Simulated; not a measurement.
# Eu2Lu2Cu2Te6, r2SCAN: a self-consistent calculation at fixed positions

Program: an electronic-structure code (development build), plane waves with its own PAW datasets. The cell is strained, with displaced atoms. It was generated, and needn't be a real material.

## Input

Lengths are in Å, energies in eV and positions fractional. Keys for the starting density, mixing and convergence are left out.

```yaml
crystal:
  lattice:
    - [4.250419, 0.004315, 0.012158]
    - [2.11803, -7.059736, 0.041354]
    - [-0.03148, 0.054896, -10.886553]
  atoms:
    - { symbol: Eu, position: [0.752951, 0.498428, 0.748101] }
    - { symbol: Eu, position: [0.228615, 0.52478, 0.251592] }
    - { symbol: Lu, position: [0.989864, 0.000569, 0.000733] }
    - { symbol: Lu, position: [0.010287, 0.990718, 0.498701] }
    - { symbol: Cu, position: [0.479397, 0.055286, 0.74671] }
    - { symbol: Cu, position: [0.53802, 0.930667, 0.247698] }
    - { symbol: Te, position: [0.081539, 0.83024, 0.754342] }
    - { symbol: Te, position: [0.893372, 0.153132, 0.253016] }
    - { symbol: Te, position: [0.351168, 0.282553, 0.931674] }
    - { symbol: Te, position: [0.612662, 0.715446, 0.446982] }
    - { symbol: Te, position: [0.638202, 0.712884, 0.062331] }
    - { symbol: Te, position: [0.348121, 0.286684, 0.565442] }
kpoints:
  mp_grid: { grid: [5, 3, 2], shift: [0.5, 0.0, 0.5] }
magnetization:
  spin_polarized: false
scf:
  occupations: { method: fermi_dirac }
  lower_state_search: standard
hamiltonian:
  pseudopotentials: { kind: paw }
  xc: r2scan
basis:
  ecutwfc: 500
```

## Result

- Free energy: -102279.4230 eV per cell, -8523.2852 eV per atom (its zero depends on the PAW datasets)
- Energy extrapolated to zero smearing: -102279.2651 eV per cell
- Valence electrons: 218
- k-points at the start of the run: 15
- Spin: not polarised

Electrons near each atom are the smooth valence density's integral over a sphere (radii in Å: Eu 1.40, Lu 1.40, Cu 1.40, Te 1.40). The spheres may overlap, only waves up to 11 Å⁻¹ are summed, and the values aren't ionic charges.

| Atom | Electrons |
|---|---|
| Eu 1 | 14.73 |
| Eu 2 | 14.71 |
| Lu 3 | 22.82 |
| Lu 4 | 22.84 |
| Cu 5 | 18.57 |
| Cu 6 | 18.59 |
| Te 7 | 14.35 |
| Te 8 | 14.32 |
| Te 9 | 14.29 |
| Te 10 | 14.30 |
| Te 11 | 14.30 |
| Te 12 | 14.28 |

Long-wave Fourier components of the smooth valence density, as its integral over the cell times exp(-iG·r), in electrons:

| h k l | d, Å | Re | Im |
|---|---|---|---|
| 0 0 1 | 10.886 | -0.77 | 1.34 |
| 0 1 0 | 7.062 | 51.9 | 5.61 |
| 0 1 -1 | 5.952 | -12.5 | 0.43 |
| 0 1 1 | 5.897 | 13.4 | -2.23 |
| 0 0 2 | 5.443 | -7.60 | -0.73 |
| 0 1 -2 | 4.332 | 13.3 | -1.10 |
| 0 1 2 | 4.290 | 15.3 | -0.63 |
| 1 0 0 | 4.072 | -1.46 | 0.93 |
| 1 1 0 | 4.068 | 0.96 | 1.93 |
| 1 1 -1 | 3.821 | 5.38 | 5.93 |
| 1 0 -1 | 3.817 | -7.28 | 4.21 |
| 1 0 1 | 3.811 | 10.2 | 2.78 |
| 1 1 1 | 3.800 | -7.47 | -1.24 |
| 0 0 3 | 3.629 | -1.51 | 0.81 |

This state isn't known to be the ground state.
